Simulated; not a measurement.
# Ni4V4Ce2, PBE: a self-consistent calculation at fixed positions

Program: an electronic-structure code (development build), plane waves with its own PAW datasets. The cell is a known structure type with other elements put in, then strained and with its atoms displaced. It was generated, and needn't be a real material.

## Input

Lengths are in Å, energies in eV and positions fractional. Keys for the starting density, mixing and convergence are left out.

```yaml
crystal:
  lattice:
    - [3.972945, -0.00158, -0.001187]
    - [-0.00158, 3.982536, 0.00582]
    - [-0.002825, 0.013849, 9.464524]
  atoms:
    - { symbol: Ni, position: [0.003595, 0.009981, 0.002491] }
    - { symbol: Ni, position: [0.519082, 0.510931, 0.997811] }
    - { symbol: V, position: [0.988713, 0.498531, 0.859464] }
    - { symbol: V, position: [0.514271, 0.995442, 0.145061] }
    - { symbol: Ce, position: [0.000753, 0.492725, 0.264424] }
    - { symbol: Ce, position: [0.501177, 0.999445, 0.739065] }
    - { symbol: V, position: [0.988883, 0.997386, 0.500498] }
    - { symbol: V, position: [0.495564, 0.501204, 0.499695] }
    - { symbol: Ni, position: [0.003152, 0.491037, 0.629532] }
    - { symbol: Ni, position: [0.499798, 0.008356, 0.368137] }
kpoints:
  mp_grid: { grid: [5, 5, 2], shift: [0.0, 0.5, 0.5] }
magnetization:
  spin_polarized: false
scf:
  occupations: { method: fermi_dirac }
  lower_state_search: "off"
hamiltonian:
  pseudopotentials: { kind: paw }
  xc: pbe
basis:
  ecutwfc: 420
```

## Result

- Free energy: -48158.5742 eV per cell, -4815.8574 eV per atom (its zero depends on the PAW datasets)
- Energy extrapolated to zero smearing: -48158.2672 eV per cell
- Valence electrons: 148
- k-points at the start of the run: 25
- Spin: not polarised

Electrons near each atom are the smooth valence density's integral over a sphere (radii in Å: Ni 1.38, V 1.40, Ce 1.40). The spheres may overlap, only waves up to 11 Å⁻¹ are summed, and the values aren't ionic charges.

| Atom | Electrons |
|---|---|
| Ni 1 | 17.81 |
| Ni 2 | 17.82 |
| V 3 | 12.57 |
| V 4 | 12.61 |
| Ce 5 | 9.56 |
| Ce 6 | 9.55 |
| V 7 | 12.61 |
| V 8 | 12.60 |
| Ni 9 | 18.37 |
| Ni 10 | 18.42 |

Long-wave Fourier components of the smooth valence density, as its integral over the cell times exp(-iG·r), in electrons:

| h k l | d, Å | Re | Im |
|---|---|---|---|
| 0 0 1 | 9.464 | 0.10 | -0.39 |
| 0 0 2 | 4.732 | 30.5 | 0.36 |
| 0 1 0 | 3.982 | 0.01 | -1.43 |
| 1 0 0 | 3.973 | 0.10 | 3.20 |
| 0 1 1 | 3.675 | 0.07 | -23.5 |
| 0 1 -1 | 3.667 | 0.10 | 25.7 |
| 1 0 -1 | 3.664 | -0.20 | -21.6 |
| 1 0 1 | 3.663 | 0.29 | 26.0 |
| 0 0 3 | 3.155 | 19.1 | 1.02 |
| 0 1 2 | 3.051 | -0.65 | 9.03 |
| 1 0 -2 | 3.044 | 1.13 | 11.8 |
| 0 1 -2 | 3.043 | -1.15 | -7.94 |
| 1 0 2 | 3.042 | 0.82 | -8.99 |
| 1 -1 0 | 2.814 | -7.90 | 1.56 |

This state isn't known to be the ground state.
